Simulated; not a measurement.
# SY4Si, PBE: a self-consistent calculation at fixed positions

Program: an electronic-structure code (development build), plane waves with its own PAW datasets. The system is an isolated atom, molecule or cluster in a periodic box.

## Input

Lengths are in Å, energies in eV and positions fractional. Keys for the starting density, mixing and convergence are left out.

```yaml
crystal:
  lattice:
    - [17.137282, 0.0, 0.0]
    - [0.0, 17.137282, 0.0]
    - [0.0, 0.0, 17.137282]
  atoms:
    - { symbol: S, position: [0.5, 0.5, 0.5] }
    - { symbol: "Y", position: [0.395955922, 0.604044078, 0.560094484] }
    - { symbol: "Y", position: [0.604044078, 0.604044078, 0.560094484] }
    - { symbol: "Y", position: [0.604044078, 0.395955922, 0.560094484] }
    - { symbol: "Y", position: [0.395955922, 0.395955922, 0.560094484] }
    - { symbol: Si, position: [0.5, 0.604044078, 0.683622034] }
kpoints:
  mp_grid: { grid: [1, 1, 1], shift: [0.0, 0.0, 0.0] }
magnetization:
  spin_polarized: false
scf:
  occupations: { method: fermi_dirac }
  lower_state_search: "off"
hamiltonian:
  pseudopotentials: { kind: paw }
  xc: pbe
basis:
  ecutwfc: 420
```

## Result

- Free energy: -16925.1037 eV per cell, -2820.8506 eV per atom (its zero depends on the PAW datasets)
- Energy extrapolated to zero smearing: -16924.9324 eV per cell
- Valence electrons: 54
- k-points at the start of the run: 1
- Spin: not polarised

Electrons near each atom are the smooth valence density's integral over a sphere (radii in Å: S 1.32, Y 1.40, Si 1.40). The spheres may overlap, only waves up to 11 Å⁻¹ are summed, and the values aren't ionic charges.

| Atom | Electrons |
|---|---|
| S 1 | 5.37 |
| Y 2 | 8.86 |
| Y 3 | 8.86 |
| Y 4 | 8.73 |
| Y 5 | 8.73 |
| Si 6 | 2.95 |

Long-wave Fourier components of the smooth valence density, as its integral over the cell times exp(-iG·r), in electrons:

| h k l | d, Å | Re | Im |
|---|---|---|---|
| 0 0 1 | 17.137 | -46.8 | 19.4 |
| 0 1 0 | 17.137 | -42.9 | 2.42 |
| 1 0 0 | 17.137 | -43.7 | 0.00 |
| 0 1 1 | 12.118 | 35.1 | -15.8 |
| 0 1 -1 | 12.118 | 39.6 | 14.1 |
| 1 0 1 | 12.118 | 37.7 | -15.7 |
| 1 0 -1 | 12.118 | 37.7 | 15.7 |
| 1 1 0 | 12.118 | 34.9 | -2.44 |
| 1 -1 0 | 12.118 | 34.9 | 2.44 |
| 1 1 1 | 9.894 | -28.1 | 13.0 |
| 1 1 -1 | 9.894 | -32.5 | -11.2 |
| 1 -1 1 | 9.894 | -32.5 | 11.2 |
| 1 -1 -1 | 9.894 | -28.1 | -13.0 |
| 0 0 2 | 8.569 | 31.1 | -29.2 |

This state isn't known to be the ground state.
